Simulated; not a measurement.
# Nb2S2C, PBE +U: a self-consistent calculation at fixed positions

Program: an electronic-structure code (development build), plane waves with its own PAW datasets. The cell is strained, with displaced atoms. It was generated, and needn't be a real material.

## Input

Lengths are in Å, energies in eV and positions fractional. Keys for the starting density, mixing and convergence are left out.

```yaml
crystal:
  lattice:
    - [1.673012, 2.886787, -0.035356]
    - [-1.671135, 2.885704, -0.032327]
    - [-0.008479, -2.025477, 8.680048]
  atoms:
    - { symbol: Nb, position: [0.361617, 0.372102, 0.113905], spin: 1, spin_axis: [-0.31751, -0.79293, 0.52005] }
    - { symbol: Nb, position: [0.640858, 0.621518, 0.858004], spin: 1, spin_axis: [0.50803, 0.82461, 0.24885] }
    - { symbol: S, position: [0.266616, 0.241917, 0.675034] }
    - { symbol: S, position: [0.797641, 0.778985, 0.315788] }
    - { symbol: C, position: [0.957914, 0.977135, 0.99509] }
kpoints:
  mp_grid: { grid: [6, 6, 2], shift: [0.5, 0.5, 0.5] }
magnetization:
  noncollinear: true
  spin_orbit: false
scf:
  occupations: { method: fermi_dirac, width: 0.1196 }
hamiltonian:
  pseudopotentials: { kind: paw }
  xc: pbe
  hubbard:
    projectors: all-electron-ortho-atomic
    sites: [{ species: Nb, l: d, u_eff: 2.88 }]
basis:
  ecutwfc: 420
```

## Result

- Free energy: -11156.5500 eV per cell, -2231.3100 eV per atom (its zero depends on the PAW datasets)
- Energy extrapolated to zero smearing: -11156.5125 eV per cell
- Valence electrons: 42
- k-points at the start of the run: 72
- Spin: spinor wavefunctions, with every site's spin moment under 0.01 μB

Electrons near each atom are the smooth valence density's integral over a sphere (radii in Å: Nb 1.40, S 1.32, C 1.06). The spheres may overlap, only waves up to 11 Å⁻¹ are summed, and the values aren't ionic charges.

| Atom | Electrons |
|---|---|
| Nb 1 | 11.57 |
| Nb 2 | 11.64 |
| S 3 | 5.42 |
| S 4 | 5.27 |
| C 5 | 4.10 |

Eigenvalues of the Hubbard occupation matrices (spin and orbital together):

- Nb 1 4d: 0.33 0.33 0.38 0.38 0.39 0.39 0.43 0.43 0.44 0.44
- Nb 2 4d: 0.34 0.34 0.35 0.35 0.41 0.41 0.45 0.45 0.46 0.46

Long-wave Fourier components of the smooth valence density, as its integral over the cell times exp(-iG·r), in electrons:

| h k l | d, Å | Re | Im |
|---|---|---|---|
| 0 0 1 | 8.656 | 15.4 | 1.42 |
| 0 0 2 | 4.328 | -2.60 | -0.20 |
| 0 0 3 | 2.885 | -2.22 | -1.87 |
| 1 1 -1 | 2.875 | -6.81 | 1.34 |
| 1 0 0 | 2.872 | -5.52 | 0.57 |
| 0 1 0 | 2.872 | -6.26 | 0.10 |
| 1 0 -1 | 2.833 | -0.74 | 1.44 |
| 0 1 -1 | 2.830 | -2.01 | 0.69 |
| 1 1 0 | 2.803 | -3.47 | 2.09 |
| 1 1 -2 | 2.660 | -6.35 | 1.58 |
| 0 1 1 | 2.632 | -5.92 | -1.00 |
| 1 0 1 | 2.631 | -5.99 | -0.91 |
| 1 0 -2 | 2.543 | 13.0 | -1.81 |
| 0 1 -2 | 2.538 | 12.3 | -1.36 |

This state isn't known to be the ground state.
